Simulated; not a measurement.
# Li2O2Cu, a composed functional: a self-consistent calculation at fixed positions

Program: an electronic-structure code (development build), plane waves with its own PAW datasets. The cell matches entry 1540095 of the Crystallography Open Database, at 1.010 times its volume per atom.

## Input

Lengths are in Å, energies in eV and positions fractional. Keys for the starting density, mixing and convergence are left out.

```yaml
crystal:
  lattice:
    - [-1.82204378, 1.42489823, 4.67725792]
    - [1.82204378, -1.42489823, 4.67725792]
    - [1.82204378, 1.42489823, -4.67725792]
  atoms:
    - { symbol: Li, position: [0.7187, 0.7187, 0.0] }
    - { symbol: Li, position: [0.2813, 0.2813, 0.0] }
    - { symbol: O, position: [0.6427, 0.1427, 0.5] }
    - { symbol: O, position: [0.3573, 0.8573, 0.5] }
    - { symbol: Cu, position: [0.0, 0.0, 0.0] }
kpoints:
  mp_grid: { grid: [7, 5, 8], shift: [0.5, 0.5, 0.5] }
magnetization:
  spin_polarized: false
scf:
  occupations: { method: fermi_dirac }
  lower_state_search: "off"
hamiltonian:
  pseudopotentials: { kind: paw }
  xc: { exchange: { slater: 0.88, rpw86: 0.12 }, correlation: lda }
basis:
  ecutwfc: 420
```

## Result

- Free energy: -8095.0854 eV per cell, -1619.0171 eV per atom (its zero depends on the PAW datasets)
- Energy extrapolated to zero smearing: -8095.0382 eV per cell
- Valence electrons: 37
- k-points at the start of the run: 140
- Spin: not polarised

Electrons near each atom are the smooth valence density's integral over a sphere (radii in Å: Li 1.40, O 0.95, Cu 1.40). The spheres may overlap, only waves up to 11 Å⁻¹ are summed, and the values aren't ionic charges.

| Atom | Electrons |
|---|---|
| Li 1 | 4.00 |
| Li 2 | 4.00 |
| O 3 | 5.67 |
| O 4 | 5.67 |
| Cu 5 | 19.12 |

Long-wave Fourier components of the smooth valence density, as its integral over the cell times exp(-iG·r), in electrons:

| h k l | d, Å | Re | Im |
|---|---|---|---|
| 1 1 -1 | 4.677 | 9.97 | 0.00 |
| 0 1 0 | 3.396 | 20.5 | 0.00 |
| 1 0 -1 | 3.396 | 20.5 | 0.00 |
| 0 1 -1 | 2.726 | 7.87 | 0.00 |
| 1 0 0 | 2.726 | 7.87 | 0.00 |
| 1 2 -1 | 2.369 | 7.93 | 0.00 |
| 2 1 -2 | 2.369 | 7.93 | 0.00 |
| 2 2 -2 | 2.339 | 8.51 | 0.00 |
| 0 0 1 | 2.245 | 8.64 | 0.00 |
| 1 -1 0 | 2.245 | 8.64 | 0.00 |
| 1 2 -2 | 2.104 | 19.4 | 0.00 |
| 2 1 -1 | 2.104 | 19.4 | 0.00 |
| 0 2 -1 | 2.024 | 10.1 | 0.00 |
| 1 1 0 | 2.024 | 10.1 | 0.00 |

This state isn't known to be the ground state.
